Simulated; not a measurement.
# Sm2Ba4, PBE: a self-consistent calculation at fixed positions

Program: an electronic-structure code (development build), plane waves with its own PAW datasets. The cell is a known structure type with other elements put in, at an estimated volume. It was generated, and needn't be a real material.

## Input

Lengths are in Å, energies in eV and positions fractional. Keys for the starting density, mixing and convergence are left out.

```yaml
crystal:
  lattice:
    - [0.0, 4.870328, 4.870328]
    - [4.870328, 0.0, 4.870328]
    - [4.870328, 4.870328, 0.0]
  atoms:
    - { symbol: Sm, position: [0.0, 0.0, 0.0] }
    - { symbol: Sm, position: [0.25, 0.25, 0.25] }
    - { symbol: Ba, position: [0.625, 0.625, 0.625] }
    - { symbol: Ba, position: [0.125, 0.625, 0.625] }
    - { symbol: Ba, position: [0.625, 0.625, 0.125] }
    - { symbol: Ba, position: [0.625, 0.125, 0.625] }
kpoints:
  mp_grid: { grid: [3, 3, 3], shift: [0.0, 0.0, 0.0] }
magnetization:
  spin_polarized: false
scf:
  occupations: { method: fermi_dirac, width: 0.1498 }
  lower_state_search: "off"
hamiltonian:
  pseudopotentials: { kind: paw }
  xc: pbe
basis:
  ecutwfc: 420
```

## Result

- Free energy: -40275.7128 eV per cell, -6712.6188 eV per atom (its zero depends on the PAW datasets)
- Energy extrapolated to zero smearing: -40274.0632 eV per cell
- Valence electrons: 72
- k-points at the start of the run: 4
- Spin: not polarised

Electrons near each atom are the smooth valence density's integral over a sphere (radii in Å: Sm 1.40, Ba 1.40). The spheres may overlap, only waves up to 11 Å⁻¹ are summed, and the values aren't ionic charges.

| Atom | Electrons |
|---|---|
| Sm 1 | 13.64 |
| Sm 2 | 13.64 |
| Ba 3 | 7.53 |
| Ba 4 | 7.53 |
| Ba 5 | 7.53 |
| Ba 6 | 7.53 |

Long-wave Fourier components of the smooth valence density, as its integral over the cell times exp(-iG·r), in electrons:

| h k l | d, Å | Re | Im |
|---|---|---|---|
| 0 0 1 | 5.624 | 2.95 | -2.95 |
| 0 1 0 | 5.624 | 2.95 | -2.95 |
| 1 0 0 | 5.624 | 2.95 | -2.95 |
| 1 1 1 | 5.624 | 2.95 | 2.95 |
| 0 1 -1 | 3.444 | 19.6 | 0.00 |
| 1 0 -1 | 3.444 | 19.6 | 0.00 |
| 1 1 2 | 3.444 | 19.6 | 0.00 |
| 1 -1 0 | 3.444 | 19.6 | 0.00 |
| 1 2 1 | 3.444 | 19.6 | 0.00 |
| 2 1 1 | 3.444 | 19.6 | 0.00 |
| 0 1 2 | 2.937 | 13.0 | 13.0 |
| 0 2 1 | 2.937 | 13.0 | 13.0 |
| 1 0 2 | 2.937 | 13.0 | 13.0 |
| 1 1 -1 | 2.937 | 13.0 | -13.0 |

This state isn't known to be the ground state.
